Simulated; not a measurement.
# Pd2CeGa3, PBE: a self-consistent calculation at fixed positions

Program: an electronic-structure code (development build), plane waves with its own PAW datasets. The cell is strained, with displaced atoms. It was generated, and needn't be a real material.

## Input

Lengths are in Å, energies in eV and positions fractional. Keys for the starting density, mixing and convergence are left out.

```yaml
crystal:
  lattice:
    - [5.388652, -0.026589, -0.028192]
    - [-2.717353, 4.654968, -0.012843]
    - [-0.022223, -0.02452, 4.269531]
  atoms:
    - { symbol: Pd, position: [0.341269, 0.650005, 0.998225] }
    - { symbol: Pd, position: [0.665247, 0.335281, 0.009864] }
    - { symbol: Ce, position: [0.977227, 0.00891, 0.988013] }
    - { symbol: Ga, position: [0.526819, 0.029306, 0.492008] }
    - { symbol: Ga, position: [0.50796, 0.506888, 0.527969] }
    - { symbol: Ga, position: [0.991953, 0.493792, 0.45437] }
kpoints:
  mp_grid: { grid: [4, 4, 4], shift: [0.5, 0.5, 0.0] }
magnetization:
  spin_polarized: false
scf:
  occupations: { method: fermi_dirac }
  lower_state_search: "off"
hamiltonian:
  pseudopotentials: { kind: paw }
  xc: pbe
basis:
  ecutwfc: 420
```

## Result

- Free energy: -31874.1739 eV per cell, -5312.3623 eV per atom (its zero depends on the PAW datasets)
- Energy extrapolated to zero smearing: -31874.0674 eV per cell
- Valence electrons: 87
- k-points at the start of the run: 32
- Spin: not polarised

Electrons near each atom are the smooth valence density's integral over a sphere (radii in Å: Pd 1.40, Ce 1.40, Ga 1.40). The spheres may overlap, only waves up to 11 Å⁻¹ are summed, and the values aren't ionic charges.

| Atom | Electrons |
|---|---|
| Pd 1 | 17.47 |
| Pd 2 | 17.56 |
| Ce 3 | 9.31 |
| Ga 4 | 12.24 |
| Ga 5 | 12.28 |
| Ga 6 | 12.29 |

Long-wave Fourier components of the smooth valence density, as its integral over the cell times exp(-iG·r), in electrons:

| h k l | d, Å | Re | Im |
|---|---|---|---|
| 1 -1 0 | 4.680 | -15.9 | 2.04 |
| 0 1 0 | 4.641 | -19.7 | -3.16 |
| 1 0 0 | 4.640 | -18.7 | 4.38 |
| 0 0 1 | 4.269 | 4.65 | -1.87 |
| 1 0 -1 | 3.165 | 0.72 | 1.60 |
| 0 1 -1 | 3.160 | 1.56 | -0.45 |
| 1 -1 -1 | 3.159 | 4.60 | -3.43 |
| 1 -1 1 | 3.149 | 2.79 | 7.42 |
| 0 1 1 | 3.124 | -0.49 | 2.00 |
| 1 0 1 | 3.119 | 2.35 | -4.66 |
| 1 -2 0 | 2.695 | 16.0 | -3.71 |
| 2 -1 0 | 2.694 | 15.8 | -1.95 |
| 1 1 0 | 2.672 | 16.6 | 2.25 |
| 2 -2 0 | 2.340 | 14.1 | 2.93 |

This state isn't known to be the ground state.
